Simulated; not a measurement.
# Au3K2, LDA: a self-consistent calculation at fixed positions

Program: an electronic-structure code (development build), plane waves with its own PAW datasets. The cell matches entry 7209415 of the Crystallography Open Database, at 0.985 times its volume per atom.

## Input

Lengths are in Å, energies in eV and positions fractional. Keys for the starting density, mixing and convergence are left out.

```yaml
crystal:
  lattice:
    - [0.0, 5.517874, 0.0]
    - [4.850802, 0.0, 0.0]
    - [2.425401, 2.758937, -4.977171]
  atoms:
    - { symbol: Au, position: [0.0, 0.0, 0.0] }
    - { symbol: Au, position: [0.2536, 0.5, 0.0] }
    - { symbol: Au, position: [0.7464, 0.5, 0.0] }
    - { symbol: K, position: [0.697, 0.197, 0.606] }
    - { symbol: K, position: [0.303, 0.803, 0.394] }
kpoints:
  mp_grid: { grid: [4, 4, 4], shift: [0.0, 0.0, 0.5] }
magnetization:
  spin_polarized: false
scf:
  occupations: { method: fermi_dirac, width: 0.1008 }
  lower_state_search: "off"
hamiltonian:
  pseudopotentials: { kind: paw }
  xc: lda
basis:
  ecutwfc: 420
```

## Result

- Free energy: -41588.6881 eV per cell, -8317.7376 eV per atom (its zero depends on the PAW datasets)
- Energy extrapolated to zero smearing: -41588.6669 eV per cell
- Valence electrons: 75
- k-points at the start of the run: 17
- Spin: not polarised

Electrons near each atom are the smooth valence density's integral over a sphere (radii in Å: Au 1.40, K 1.40). The spheres may overlap, only waves up to 11 Å⁻¹ are summed, and the values aren't ionic charges.

| Atom | Electrons |
|---|---|
| Au 1 | 17.82 |
| Au 2 | 17.84 |
| Au 3 | 17.84 |
| K 4 | 7.85 |
| K 5 | 7.85 |

Long-wave Fourier components of the smooth valence density, as its integral over the cell times exp(-iG·r), in electrons:

| h k l | d, Å | Re | Im |
|---|---|---|---|
| 0 0 1 | 4.977 | 36.7 | 0.00 |
| 1 0 0 | 4.826 | 10.4 | 0.00 |
| 1 0 1 | 4.826 | 10.4 | 0.00 |
| 0 1 0 | 4.361 | -10.7 | 0.00 |
| 0 1 1 | 4.361 | -10.7 | 0.00 |
| 1 1 1 | 3.643 | 2.48 | 0.00 |
| 1 -1 0 | 3.643 | 2.48 | 0.00 |
| 1 1 0 | 2.940 | 19.8 | 0.00 |
| 1 1 2 | 2.940 | 19.8 | 0.00 |
| 1 -1 1 | 2.940 | 19.8 | 0.00 |
| 1 -1 -1 | 2.940 | 19.8 | 0.00 |
| 1 0 2 | 2.844 | 18.6 | 0.00 |
| 1 0 -1 | 2.844 | 18.6 | 0.00 |
| 2 0 1 | 2.759 | -1.44 | 0.00 |

This state isn't known to be the ground state.
